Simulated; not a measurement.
# F6FeNb, PBE: a self-consistent calculation at fixed positions

Program: an electronic-structure code (development build), plane waves with its own PAW datasets. The cell is strained, with displaced atoms. It was generated, and needn't be a real material.

## Input

Lengths are in Å, energies in eV and positions fractional. Keys for the starting density, mixing and convergence are left out.

```yaml
crystal:
  lattice:
    - [5.48077, 0.07697, -0.035439]
    - [-2.673727, 4.856205, -0.022143]
    - [-2.748835, 1.553243, 4.669517]
  atoms:
    - { symbol: F, position: [0.330051, 0.249331, 0.246167] }
    - { symbol: F, position: [0.739522, 0.834977, 0.253875] }
    - { symbol: F, position: [0.175304, 0.638657, 0.284494] }
    - { symbol: F, position: [0.63221, 0.728346, 0.732608] }
    - { symbol: F, position: [0.285735, 0.183585, 0.752363] }
    - { symbol: F, position: [0.827608, 0.355074, 0.745023] }
    - { symbol: Fe, position: [0.996595, 0.995424, 0.00031] }
    - { symbol: Nb, position: [0.489933, 0.507364, 0.488091] }
kpoints:
  mp_grid: { grid: [4, 4, 4], shift: [0.5, 0.0, 0.5] }
magnetization:
  spin_polarized: false
scf:
  occupations: { method: fermi_dirac }
  lower_state_search: "off"
hamiltonian:
  pseudopotentials: { kind: paw }
  xc: pbe
basis:
  ecutwfc: 420
```

## Result

- Free energy: -13884.8884 eV per cell, -1735.6110 eV per atom (its zero depends on the PAW datasets)
- Energy extrapolated to zero smearing: -13884.7743 eV per cell
- Valence electrons: 71
- k-points at the start of the run: 32
- Spin: not polarised

Electrons near each atom are the smooth valence density's integral over a sphere (radii in Å: F 0.96, Fe 1.40, Nb 1.40). The spheres may overlap, only waves up to 11 Å⁻¹ are summed, and the values aren't ionic charges.

| Atom | Electrons |
|---|---|
| F 1 | 6.71 |
| F 2 | 6.70 |
| F 3 | 6.79 |
| F 4 | 6.73 |
| F 5 | 6.71 |
| F 6 | 6.72 |
| Fe 7 | 15.24 |
| Nb 8 | 12.09 |

Long-wave Fourier components of the smooth valence density, as its integral over the cell times exp(-iG·r), in electrons:

| h k l | d, Å | Re | Im |
|---|---|---|---|
| 0 0 1 | 4.664 | 2.14 | -0.55 |
| 0 1 0 | 4.642 | 1.31 | 0.18 |
| 1 0 0 | 4.545 | 0.99 | -1.04 |
| 1 -1 -1 | 4.481 | 2.15 | -0.49 |
| 1 0 -1 | 4.016 | 29.4 | 2.29 |
| 0 1 1 | 3.979 | 30.3 | -2.74 |
| 1 -1 0 | 3.910 | 29.3 | 1.42 |
| 0 1 -1 | 2.868 | 11.2 | -0.83 |
| 1 1 0 | 2.837 | 3.55 | 0.54 |
| 1 -1 -2 | 2.816 | 9.68 | 2.02 |
| 1 0 1 | 2.809 | 9.49 | -0.46 |
| 1 -2 -1 | 2.769 | 4.72 | 0.90 |
| 2 -1 -1 | 2.739 | 4.22 | 1.30 |
| 1 1 -1 | 2.447 | -13.0 | -0.46 |

This state isn't known to be the ground state.
